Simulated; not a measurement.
# V6B6Co2, r2SCAN: a self-consistent calculation at fixed positions

Program: an electronic-structure code (development build), plane waves with its own PAW datasets. The cell is a known structure type with other elements put in, at an estimated volume. It was generated, and needn't be a real material.

## Input

Lengths are in Å, energies in eV and positions fractional. Keys for the starting density, mixing and convergence are left out.

```yaml
crystal:
  lattice:
    - [3.056717, 0.0, 0.0]
    - [1.528359, -4.056677, 0.0]
    - [0.0, 0.0, -10.334845]
  atoms:
    - { symbol: V, position: [0.2101, 0.5798, 0.8936] }
    - { symbol: V, position: [0.7899, 0.4202, 0.3936] }
    - { symbol: V, position: [0.7899, 0.4202, 0.1064] }
    - { symbol: V, position: [0.2101, 0.5798, 0.6064] }
    - { symbol: B, position: [0.9071, 0.1858, 0.8864] }
    - { symbol: B, position: [0.0929, 0.8142, 0.3864] }
    - { symbol: B, position: [0.0929, 0.8142, 0.1136] }
    - { symbol: B, position: [0.9071, 0.1858, 0.6136] }
    - { symbol: V, position: [0.5, 0.0, 0.75] }
    - { symbol: V, position: [0.5, 0.0, 0.25] }
    - { symbol: B, position: [0.7953, 0.4094, 0.75] }
    - { symbol: B, position: [0.2047, 0.5906, 0.25] }
    - { symbol: Co, position: [0.5, 0.0, 0.0] }
    - { symbol: Co, position: [0.5, 0.0, 0.5] }
kpoints:
  mp_grid: { grid: [6, 5, 2], shift: [0.0, 0.0, 0.5] }
magnetization:
  spin_polarized: false
scf:
  occupations: { method: methfessel_paxton, width: 0.2813 }
  lower_state_search: "off"
hamiltonian:
  pseudopotentials: { kind: paw }
  xc: r2scan
basis:
  ecutwfc: 500
```

## Result

- Free energy: -28714.4729 eV per cell, -2051.0338 eV per atom (its zero depends on the PAW datasets)
- Energy extrapolated to zero smearing: -28714.4789 eV per cell
- Valence electrons: 130
- k-points at the start of the run: 16
- Spin: not polarised

Electrons near each atom are the smooth valence density's integral over a sphere (radii in Å: V 1.40, B 1.15, Co 1.39). The spheres may overlap, only waves up to 11 Å⁻¹ are summed, and the values aren't ionic charges.

| Atom | Electrons |
|---|---|
| V 1 | 12.73 |
| V 2 | 12.73 |
| V 3 | 12.73 |
| V 4 | 12.73 |
| B 5 | 3.39 |
| B 6 | 3.39 |
| B 7 | 3.39 |
| B 8 | 3.39 |
| V 9 | 12.91 |
| V 10 | 12.91 |
| B 11 | 3.58 |
| B 12 | 3.58 |
| Co 13 | 17.66 |
| Co 14 | 17.66 |

Long-wave Fourier components of the smooth valence density, as its integral over the cell times exp(-iG·r), in electrons:

| h k l | d, Å | Re | Im |
|---|---|---|---|
| 0 0 2 | 5.167 | 15.3 | 0.00 |
| 0 1 0 | 4.057 | 13.3 | 0.00 |
| 0 1 1 | 3.776 | -4.99 | 0.00 |
| 0 1 -1 | 3.776 | 4.99 | 0.00 |
| 0 1 2 | 3.191 | 4.46 | 0.00 |
| 0 1 -2 | 3.191 | 4.46 | 0.00 |
| 1 0 0 | 2.860 | -27.7 | 0.00 |
| 1 1 0 | 2.860 | -27.7 | 0.00 |
| 1 0 1 | 2.757 | 14.5 | 0.00 |
| 1 0 -1 | 2.757 | -14.5 | 0.00 |
| 1 1 1 | 2.757 | -14.5 | 0.00 |
| 1 1 -1 | 2.757 | 14.5 | 0.00 |
| 0 1 3 | 2.626 | -10.8 | 0.00 |
| 0 1 -3 | 2.626 | 10.8 | 0.00 |

This state isn't known to be the ground state.
